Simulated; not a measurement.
# Tb4C8, PBE +U: a self-consistent calculation at fixed positions

Program: an electronic-structure code (development build), plane waves with its own PAW datasets. The cell is a known structure type with other elements put in, at an estimated volume. It was generated, and needn't be a real material.

## Input

Lengths are in Å, energies in eV and positions fractional. Keys for the starting density, mixing and convergence are left out.

```yaml
crystal:
  lattice:
    - [5.43602496, 2.0981025, -6.91066864]
    - [3.3339921, -2.0981025, 0.0]
    - [1.23195924, 2.0981025, 6.91066864]
  atoms:
    - { symbol: Tb, position: [0.46641, 0.81718, 0.71641], spin: 6.0 }
    - { symbol: Tb, position: [0.96641, 0.81718, 0.21641], spin: -6.0 }
    - { symbol: Tb, position: [0.03359, 0.18282, 0.78359], spin: 6.0 }
    - { symbol: Tb, position: [0.53359, 0.18282, 0.28359], spin: -6.0 }
    - { symbol: C, position: [0.1896, 0.1319, 0.2437], spin: 0.0 }
    - { symbol: C, position: [0.6896, 0.1319, 0.7437], spin: 0.0 }
    - { symbol: C, position: [0.2111, 0.5667, 0.657], spin: 0.0 }
    - { symbol: C, position: [0.7111, 0.5667, 0.157], spin: 0.0 }
    - { symbol: C, position: [0.3104, 0.8681, 0.2563], spin: 0.0 }
    - { symbol: C, position: [0.8104, 0.8681, 0.7563], spin: 0.0 }
    - { symbol: C, position: [0.2889, 0.4333, 0.843], spin: 0.0 }
    - { symbol: C, position: [0.7889, 0.4333, 0.343], spin: 0.0 }
kpoints:
  mp_grid: { grid: [3, 5, 3], shift: [0.5, 0.5, 0.5] }
magnetization:
  spin_polarized: true
scf:
  occupations: { method: fermi_dirac }
hamiltonian:
  pseudopotentials: { kind: paw }
  xc: pbe
  hubbard: { projectors: atomic, sites: [{ species: Tb, l: f, u_eff: 2.7 }] }
basis:
  ecutwfc: 420
```

## Result

- Free energy: -41778.5550 eV per cell, -3481.5462 eV per atom (its zero depends on the PAW datasets)
- Energy extrapolated to zero smearing: -41778.4325 eV per cell
- Valence electrons: 108
- k-points at the start of the run: 23
- Spin: collinear
- Total spin moment of the cell: about 0.0 μB

Electrons near each atom are the smooth valence density's integral over a sphere (radii in Å: Tb 1.40, C 1.06). The spheres may overlap, only waves up to 11 Å⁻¹ are summed, and the values aren't ionic charges. The spin moments are the program's own, from other spheres that don't overlap.

| Atom | Electrons | Spin moment, μB |
|---|---|---|
| Tb 1 | 16.65 | 5.80 |
| Tb 2 | 16.65 | -5.80 |
| Tb 3 | 16.65 | 5.80 |
| Tb 4 | 16.65 | -5.80 |
| C 5 | 4.58 | 0.00 |
| C 6 | 4.58 | 0.00 |
| C 7 | 4.58 | 0.00 |
| C 8 | 4.58 | 0.00 |
| C 9 | 4.58 | 0.00 |
| C 10 | 4.58 | 0.00 |
| C 11 | 4.58 | 0.00 |
| C 12 | 4.58 | 0.00 |

Long-wave Fourier components of the smooth valence density, as its integral over the cell times exp(-iG·r), in electrons:

| h k l | d, Å | Re | Im |
|---|---|---|---|
| 0 1 0 | 3.506 | 18.1 | 0.00 |
| 1 0 1 | 3.506 | 18.1 | 0.00 |
| 2 0 -2 | 3.455 | -34.0 | 0.00 |
| 1 1 -1 | 3.350 | -28.4 | 0.00 |
| 2 0 0 | 3.350 | 28.4 | 0.00 |
| 1 1 1 | 3.190 | 29.3 | 0.00 |
| 0 0 2 | 2.942 | -54.2 | 0.00 |
| 1 -1 -1 | 2.942 | 54.2 | 0.00 |
| 3 1 -1 | 2.782 | -60.8 | 0.00 |
| 3 0 -1 | 2.685 | -12.4 | 0.00 |
| 2 1 -2 | 2.685 | -12.4 | 0.00 |
| 1 0 -3 | 2.285 | -20.9 | 0.00 |
| 2 -1 -2 | 2.285 | -20.9 | 0.00 |
| 1 -1 1 | 2.098 | -25.2 | 0.00 |

This state isn't known to be the ground state. An open f shell has many self-consistent states, and a run often ends in a higher one.
